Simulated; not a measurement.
# Gd2Cs2Cd2Se6Zn, r2SCAN +U: a self-consistent calculation at fixed positions

Program: an electronic-structure code (development build), plane waves with its own PAW datasets. The cell is a crystal's, with a point defect. It was generated, and needn't be a real material.

## Input

Lengths are in Å, energies in eV and positions fractional. Keys for the starting density, mixing and convergence are left out.

```yaml
crystal:
  lattice:
    - [4.378193, 0.004215, 0.01796]
    - [2.181298, -7.909804, 0.234355]
    - [-0.046825, 0.317583, -11.330079]
  atoms:
    - { symbol: Gd, position: [0.996493, 0.990097, 0.999478], spin: 7.0 }
    - { symbol: Gd, position: [0.976531, 0.009015, 0.496621], spin: -7.0 }
    - { symbol: Cs, position: [0.754986, 0.518418, 0.755043] }
    - { symbol: Cs, position: [0.269026, 0.47943, 0.250297] }
    - { symbol: Cd, position: [0.440563, 0.085835, 0.750263] }
    - { symbol: Cd, position: [0.558572, 0.920812, 0.250322] }
    - { symbol: Se, position: [0.37568, 0.241338, 0.954531] }
    - { symbol: Se, position: [0.63689, 0.75416, 0.45273] }
    - { symbol: Se, position: [0.623509, 0.746029, 0.045194] }
    - { symbol: Se, position: [0.373131, 0.238718, 0.546804] }
    - { symbol: Se, position: [0.06251, 0.877253, 0.749402] }
    - { symbol: Se, position: [0.932748, 0.115987, 0.252098] }
    - { symbol: Zn, position: [0.230617, 0.550179, 0.949457] }
kpoints:
  mp_grid: { grid: [4, 3, 2], shift: [0.5, 0.5, 0.5] }
magnetization:
  spin_polarized: true
scf:
  occupations: { method: fermi_dirac, width: 0.0584 }
  lower_state_search: "off"
hamiltonian:
  pseudopotentials: { kind: paw }
  xc: r2scan
  hubbard:
    projectors: all-electron-ortho-atomic
    sites: [{ species: Gd, l: f, u_eff: 3.56 }]
basis:
  ecutwfc: 500
```

## Result

- Free energy: -82811.2858 eV per cell, -6370.0989 eV per atom (its zero depends on the PAW datasets)
- Energy extrapolated to zero smearing: -82811.2854 eV per cell
- Valence electrons: 202
- k-points at the start of the run: 12
- Spin: collinear

Electrons near each atom are the smooth valence density's integral over a sphere (radii in Å: Gd 1.40, Cs 1.40, Cd 1.40, Se 1.40, Zn 1.40). The spheres may overlap, only waves up to 11 Å⁻¹ are summed, and the values aren't ionic charges. The spin moments are the program's own, from other spheres that don't overlap.

| Atom | Electrons | Spin moment, μB |
|---|---|---|
| Gd 1 | 15.54 | 7.06 |
| Gd 2 | 15.54 | -7.03 |
| Cs 3 | 6.72 | -0.01 |
| Cs 4 | 6.68 | 0.00 |
| Cd 5 | 18.76 | 0.00 |
| Cd 6 | 18.77 | 0.00 |
| Se 7 | 15.16 | -0.03 |
| Se 8 | 15.03 | 0.03 |
| Se 9 | 15.08 | -0.03 |
| Se 10 | 15.09 | 0.03 |
| Se 11 | 15.08 | 0.00 |
| Se 12 | 15.15 | 0.00 |
| Zn 13 | 11.21 | -0.01 |

Long-wave Fourier components of the smooth valence density, as its integral over the cell times exp(-iG·r), in electrons:

| h k l | d, Å | Re | Im |
|---|---|---|---|
| 0 0 1 | 11.316 | 11.1 | 3.34 |
| 0 1 0 | 7.902 | 63.1 | 3.43 |
| 0 1 -1 | 6.658 | -23.2 | 9.10 |
| 0 1 1 | 6.314 | 0.74 | 1.30 |
| 0 0 2 | 5.658 | 9.78 | 8.05 |
| 0 1 -2 | 4.729 | -14.6 | 7.88 |
| 0 1 2 | 4.482 | -19.1 | -2.02 |
| 1 0 0 | 4.222 | -15.5 | -6.76 |
| 1 1 0 | 4.217 | -18.8 | 12.9 |
| 1 1 -1 | 3.982 | 19.7 | 8.51 |
| 1 0 1 | 3.965 | 26.0 | -10.2 |
| 0 2 0 | 3.951 | 8.59 | -9.19 |
| 1 0 -1 | 3.946 | -25.6 | -12.0 |
| 1 1 1 | 3.922 | -13.8 | 7.22 |

This state isn't known to be the ground state.
